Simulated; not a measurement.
# Y2P2O8, r2SCAN: a self-consistent calculation at fixed positions

Program: an electronic-structure code (development build), plane waves with its own PAW datasets. The cell is a slab in vacuum. It was generated, and needn't be a real material.

## Input

Lengths are in Å, energies in eV and positions fractional. Keys for the starting density, mixing and convergence are left out.

```yaml
crystal:
  lattice:
    - [5.790512, 0.0, 0.0]
    - [-1.376674, -5.705061, 0.0]
    - [0.0, 0.0, 20.61376596]
  atoms:
    - { symbol: "Y", position: [0.311598, 0.604422, 0.58765419] }
    - { symbol: "Y", position: [0.169332, 0.792793, 0.41234581] }
    - { symbol: P, position: [0.969709, 0.007164, 0.53452415] }
    - { symbol: P, position: [0.578412, 0.374503, 0.46425738] }
    - { symbol: O, position: [0.119455, 0.851247, 0.53907035] }
    - { symbol: O, position: [0.454398, 0.175592, 0.43574858] }
    - { symbol: O, position: [0.942446, 0.017649, 0.44468208] }
    - { symbol: O, position: [0.803735, 0.489097, 0.44367108] }
    - { symbol: O, position: [0.408017, 0.569845, 0.47425374] }
    - { symbol: O, position: [0.685024, 0.891469, 0.55257556] }
    - { symbol: O, position: [0.577933, 0.347202, 0.5466907] }
    - { symbol: O, position: [0.041906, 0.240934, 0.55782401] }
kpoints:
  mp_grid: { grid: [3, 3, 1], shift: [0.5, 0.5, 0.0] }
magnetization:
  spin_polarized: false
scf:
  occupations: { method: fermi_dirac }
  lower_state_search: "off"
hamiltonian:
  pseudopotentials: { kind: paw }
  xc: r2scan
efield:
  axis: 3
  dipole_correction: true
basis:
  ecutwfc: 500
```

## Result

- Free energy: -13791.1110 eV per cell, -1149.2592 eV per atom (its zero depends on the PAW datasets)
- Energy extrapolated to zero smearing: -13791.0996 eV per cell
- Valence electrons: 80
- k-points at the start of the run: 5
- Spin: not polarised

Electrons near each atom are the smooth valence density's integral over a sphere (radii in Å: Y 1.40, P 1.39, O 0.95). The spheres may overlap, only waves up to 11 Å⁻¹ are summed, and the values aren't ionic charges.

| Atom | Electrons |
|---|---|
| Y 1 | 8.62 |
| Y 2 | 8.68 |
| P 3 | 9.45 |
| P 4 | 10.35 |
| O 5 | 6.09 |
| O 6 | 6.11 |
| O 7 | 5.66 |
| O 8 | 6.06 |
| O 9 | 5.77 |
| O 10 | 5.72 |
| O 11 | 5.70 |
| O 12 | 6.02 |

Long-wave Fourier components of the smooth valence density, as its integral over the cell times exp(-iG·r), in electrons:

| h k l | d, Å | Re | Im |
|---|---|---|---|
| 0 0 1 | 20.614 | -73.5 | -0.21 |
| 0 0 2 | 10.307 | 55.8 | 0.23 |
| 0 0 3 | 6.871 | -32.0 | 0.08 |
| 0 1 0 | 5.705 | -0.96 | 4.10 |
| 1 0 0 | 5.629 | 0.40 | -6.74 |
| 0 1 1 | 5.498 | 0.85 | -4.88 |
| 0 1 -1 | 5.498 | 0.63 | -1.18 |
| 1 0 1 | 5.430 | 0.57 | 4.10 |
| 1 0 -1 | 5.430 | -0.95 | 6.28 |
| 0 0 4 | 5.153 | 8.06 | -0.72 |
| 0 1 2 | 4.991 | -0.25 | 2.83 |
| 0 1 -2 | 4.991 | -0.22 | -2.10 |
| 1 0 2 | 4.940 | -1.72 | 0.14 |
| 1 0 -2 | 4.940 | 0.97 | -2.62 |

This state isn't known to be the ground state.
